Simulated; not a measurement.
# AuCu2, r2SCAN: a self-consistent calculation at fixed positions

Program: an electronic-structure code (development build), plane waves with its own PAW datasets. The cell is a known structure type with other elements put in, then strained and with its atoms displaced. It was generated, and needn't be a real material.

## Input

Lengths are in Å, energies in eV and positions fractional. Keys for the starting density, mixing and convergence are left out.

```yaml
crystal:
  lattice:
    - [2.041515, 3.571886, 0.098405]
    - [-2.021556, 3.560363, 0.03234]
    - [0.04581, 0.052342, 2.880617]
  atoms:
    - { symbol: Au, position: [0.987031, 0.005489, 0.955604] }
    - { symbol: Cu, position: [0.412787, 0.289785, 0.538761] }
    - { symbol: Cu, position: [0.655202, 0.729392, 0.436391] }
kpoints:
  mp_grid: { grid: [5, 5, 6], shift: [0.5, 0.0, 0.5] }
magnetization:
  spin_polarized: false
scf:
  occupations: { method: fermi_dirac }
  lower_state_search: "off"
hamiltonian:
  pseudopotentials: { kind: paw }
  xc: r2scan
basis:
  ecutwfc: 500
```

## Result

- Free energy: -26424.9236 eV per cell, -8808.3079 eV per atom (its zero depends on the PAW datasets)
- Energy extrapolated to zero smearing: -26424.9110 eV per cell
- Valence electrons: 57
- k-points at the start of the run: 75
- Spin: not polarised

Electrons near each atom are the smooth valence density's integral over a sphere (radii in Å: Au 1.40, Cu 1.40). The spheres may overlap, only waves up to 11 Å⁻¹ are summed, and the values aren't ionic charges.

| Atom | Electrons |
|---|---|
| Au 1 | 18.04 |
| Cu 2 | 19.05 |
| Cu 3 | 18.96 |

Long-wave Fourier components of the smooth valence density, as its integral over the cell times exp(-iG·r), in electrons:

| h k l | d, Å | Re | Im |
|---|---|---|---|
| 1 1 0 | 3.564 | -2.93 | 5.22 |
| 1 0 0 | 3.536 | -8.81 | 5.89 |
| 0 1 0 | 3.522 | 7.44 | -0.11 |
| 0 0 1 | 2.878 | -16.2 | 1.00 |
| 1 0 1 | 2.284 | 30.6 | -0.02 |
| 1 1 1 | 2.280 | 14.3 | 1.56 |
| 0 1 -1 | 2.239 | 4.71 | -2.14 |
| 0 1 1 | 2.218 | 20.0 | 2.22 |
| 1 1 -1 | 2.200 | 25.9 | -8.46 |
| 1 0 -1 | 2.184 | 18.9 | -4.88 |
| 2 1 0 | 2.055 | 27.3 | -9.66 |
| 1 2 0 | 2.047 | 27.6 | -6.97 |
| 1 -1 0 | 2.031 | 25.7 | -2.03 |
| 2 2 0 | 1.782 | -1.63 | 5.00 |

This state isn't known to be the ground state.
